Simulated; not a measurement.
# AlAg, PBE: a self-consistent calculation at fixed positions

Program: an electronic-structure code (development build), plane waves with its own PAW datasets. The cell is a known structure type with other elements put in, then strained and with its atoms displaced. It was generated, and needn't be a real material.

## Input

Lengths are in Å, energies in eV and positions fractional. Keys for the starting density, mixing and convergence are left out.

```yaml
crystal:
  lattice:
    - [-0.003977, 2.619688, 2.608681]
    - [2.612514, -0.001987, 2.606692]
    - [2.610874, 2.616059, -0.000347]
  atoms:
    - { symbol: Al, position: [0.493333, 0.489713, 0.500877] }
    - { symbol: Ag, position: [0.017275, 0.005046, 0.00194] }
kpoints:
  mp_grid: { grid: [6, 6, 6], shift: [0.5, 0.5, 0.5] }
magnetization:
  spin_polarized: false
scf:
  occupations: { method: methfessel_paxton, width: 0.058 }
  lower_state_search: "off"
hamiltonian:
  pseudopotentials: { kind: paw }
  xc: pbe
basis:
  ecutwfc: 420
```

## Result

- Free energy: -8127.4445 eV per cell, -4063.7222 eV per atom (its zero depends on the PAW datasets)
- Energy extrapolated to zero smearing: -8127.4443 eV per cell
- Valence electrons: 22
- k-points at the start of the run: 108
- Spin: not polarised

Electrons near each atom are the smooth valence density's integral over a sphere (radii in Å: Al 1.40, Ag 1.40). The spheres may overlap, only waves up to 11 Å⁻¹ are summed, and the values aren't ionic charges.

| Atom | Electrons |
|---|---|
| Al 1 | 2.14 |
| Ag 2 | 18.30 |

Long-wave Fourier components of the smooth valence density, as its integral over the cell times exp(-iG·r), in electrons:

| h k l | d, Å | Re | Im |
|---|---|---|---|
| 1 0 0 | 3.022 | 12.1 | -1.41 |
| 0 1 0 | 3.018 | 12.2 | -0.44 |
| 0 0 1 | 3.016 | 12.2 | -0.15 |
| 1 1 1 | 3.015 | 12.0 | -2.00 |
| 1 0 1 | 2.619 | 11.3 | -1.35 |
| 0 1 1 | 2.614 | 11.4 | -0.48 |
| 1 1 0 | 2.608 | 11.3 | -1.55 |
| 1 -1 0 | 1.852 | 7.27 | -0.57 |
| 2 1 1 | 1.849 | 7.02 | -1.93 |
| 1 1 2 | 1.848 | 7.17 | -1.22 |
| 0 1 -1 | 1.847 | 7.26 | -0.15 |
| 1 0 -1 | 1.847 | 7.22 | -0.72 |
| 1 2 1 | 1.845 | 7.13 | -1.37 |
| 2 0 1 | 1.580 | 5.57 | -1.26 |

This state isn't known to be the ground state.
